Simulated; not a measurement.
# Pt7Cu, a composed functional: a self-consistent calculation at fixed positions

Program: an electronic-structure code (development build), plane waves with its own PAW datasets. The cell is strained, with displaced atoms. It was generated, and needn't be a real material.

## Input

Lengths are in Å, energies in eV and positions fractional. Keys for the starting density, mixing and convergence are left out.

```yaml
crystal:
  lattice:
    - [0.001192, 3.748062, 3.750931]
    - [3.730186, -0.000324, 3.752446]
    - [3.725523, 3.744914, 0.004339]
  atoms:
    - { symbol: Pt, position: [0.50643, 0.500242, 0.486976] }
    - { symbol: Pt, position: [0.513068, 0.995795, 0.987453] }
    - { symbol: Pt, position: [0.493966, 0.993065, 0.514872] }
    - { symbol: Pt, position: [0.001456, 0.506146, 0.492827] }
    - { symbol: Pt, position: [0.994088, 0.491292, 0.006062] }
    - { symbol: Pt, position: [0.489072, 0.505226, 0.005385] }
    - { symbol: Pt, position: [0.002761, 0.997175, 0.489366] }
    - { symbol: Cu, position: [0.000587, 0.00203, 0.993957] }
kpoints:
  mp_grid: { grid: [4, 4, 4], shift: [0.0, 0.5, 0.0] }
magnetization:
  spin_polarized: false
scf:
  occupations: { method: fermi_dirac }
  lower_state_search: "off"
hamiltonian:
  pseudopotentials: { kind: paw }
  xc: { exchange: { pbe: 0.21, b88: 0.79 }, correlation: lda }
basis:
  ecutwfc: 420
```

## Result

- Free energy: -95182.0097 eV per cell, -11897.7512 eV per atom (its zero depends on the PAW datasets)
- Energy extrapolated to zero smearing: -95181.8680 eV per cell
- Valence electrons: 145
- k-points at the start of the run: 32
- Spin: not polarised

Electrons near each atom are the smooth valence density's integral over a sphere (radii in Å: Pt 1.40, Cu 1.40). The spheres may overlap, only waves up to 11 Å⁻¹ are summed, and the values aren't ionic charges.

| Atom | Electrons |
|---|---|
| Pt 1 | 17.59 |
| Pt 2 | 17.50 |
| Pt 3 | 17.50 |
| Pt 4 | 17.50 |
| Pt 5 | 17.51 |
| Pt 6 | 17.51 |
| Pt 7 | 17.50 |
| Cu 8 | 19.08 |

Long-wave Fourier components of the smooth valence density, as its integral over the cell times exp(-iG·r), in electrons:

| h k l | d, Å | Re | Im |
|---|---|---|---|
| 0 1 0 | 4.322 | 2.66 | 1.27 |
| 1 1 1 | 4.322 | 2.72 | -2.38 |
| 1 0 0 | 4.320 | 2.75 | 0.30 |
| 0 0 1 | 4.315 | 2.74 | -0.67 |
| 1 1 0 | 3.749 | 3.13 | -1.23 |
| 1 0 1 | 3.747 | 3.01 | -1.16 |
| 0 1 1 | 3.727 | 3.01 | 3.06 |
| 2 1 1 | 2.651 | 4.21 | -2.72 |
| 0 1 -1 | 2.649 | 4.18 | -4.54 |
| 1 2 1 | 2.646 | 4.14 | 1.23 |
| 1 -1 0 | 2.644 | 4.15 | 1.37 |
| 1 0 -1 | 2.641 | 4.19 | 2.11 |
| 1 1 2 | 2.641 | 4.09 | 2.43 |
| 2 2 1 | 2.261 | 4.62 | 0.58 |

This state isn't known to be the ground state.
